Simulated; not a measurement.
# Bi2K2F11, r2SCAN: a self-consistent calculation at fixed positions

Program: an electronic-structure code (development build), plane waves with its own PAW datasets. The cell is a crystal's, with a point defect. It was generated, and needn't be a real material.

## Input

Lengths are in Å, energies in eV and positions fractional. Keys for the starting density, mixing and convergence are left out.

```yaml
crystal:
  lattice:
    - [5.35807, -0.006745, -0.012089]
    - [-0.006745, 5.37241, -0.009786]
    - [-0.023196, -0.018778, 10.276882]
  atoms:
    - { symbol: Bi, position: [0.012339, 0.001538, 0.259211] }
    - { symbol: Bi, position: [0.015649, 0.010916, 0.740323] }
    - { symbol: K, position: [0.505688, 0.499023, 0.008923] }
    - { symbol: K, position: [0.505814, 0.49024, 0.501021] }
    - { symbol: F, position: [0.294037, 0.707874, 0.25337] }
    - { symbol: F, position: [0.710336, 0.708746, 0.748477] }
    - { symbol: F, position: [0.708199, 0.291936, 0.247688] }
    - { symbol: F, position: [0.279833, 0.279899, 0.753182] }
    - { symbol: F, position: [0.280052, 0.134271, 0.106816] }
    - { symbol: F, position: [0.122746, 0.71547, 0.891733] }
    - { symbol: F, position: [0.856982, 0.282896, 0.902141] }
    - { symbol: F, position: [0.720565, 0.139245, 0.611232] }
    - { symbol: F, position: [0.882553, 0.721749, 0.398513] }
    - { symbol: F, position: [0.265931, 0.869111, 0.605861] }
    - { symbol: F, position: [0.134301, 0.282067, 0.383613] }
kpoints:
  mp_grid: { grid: [4, 4, 2], shift: [0.0, 0.0, 0.5] }
magnetization:
  spin_polarized: false
scf:
  occupations: { method: fermi_dirac, width: 0.1291 }
  lower_state_search: "off"
hamiltonian:
  pseudopotentials: { kind: paw }
  xc: r2scan
total_charge: 1
basis:
  ecutwfc: 500
```

## Result

- Free energy: -36814.3033 eV per cell, -2454.2869 eV per atom (its zero depends on the PAW datasets)
- Energy extrapolated to zero smearing: -36814.1522 eV per cell
- Valence electrons: 124
- k-points at the start of the run: 16
- Spin: not polarised

Electrons near each atom are the smooth valence density's integral over a sphere (radii in Å: Bi 1.40, K 1.40, F 0.96). The spheres may overlap, only waves up to 11 Å⁻¹ are summed, and the values aren't ionic charges.

| Atom | Electrons |
|---|---|
| Bi 1 | 12.44 |
| Bi 2 | 12.50 |
| K 3 | 7.82 |
| K 4 | 7.82 |
| F 5 | 6.60 |
| F 6 | 6.53 |
| F 7 | 6.56 |
| F 8 | 6.65 |
| F 9 | 6.59 |
| F 10 | 6.56 |
| F 11 | 6.56 |
| F 12 | 6.61 |
| F 13 | 6.59 |
| F 14 | 6.64 |
| F 15 | 6.65 |

Long-wave Fourier components of the smooth valence density, as its integral over the cell times exp(-iG·r), in electrons:

| h k l | d, Å | Re | Im |
|---|---|---|---|
| 0 0 1 | 10.277 | -6.62 | 3.65 |
| 0 1 0 | 5.372 | 9.88 | -6.67 |
| 1 0 0 | 5.358 | 17.0 | -8.08 |
| 0 0 2 | 5.138 | -23.9 | 5.50 |
| 0 1 -1 | 4.768 | -2.01 | -7.81 |
| 1 0 -1 | 4.760 | 3.61 | -4.02 |
| 0 1 1 | 4.754 | -7.62 | -0.94 |
| 1 0 1 | 4.742 | -5.45 | -3.91 |
| 1 -1 0 | 3.799 | 22.2 | -8.09 |
| 1 1 0 | 3.789 | 31.5 | -5.08 |
| 0 1 -2 | 3.720 | -18.1 | 15.7 |
| 1 0 -2 | 3.717 | -16.2 | -17.7 |
| 0 1 2 | 3.707 | -27.7 | -15.7 |
| 1 0 2 | 3.700 | -25.8 | 21.2 |

This state isn't known to be the ground state.
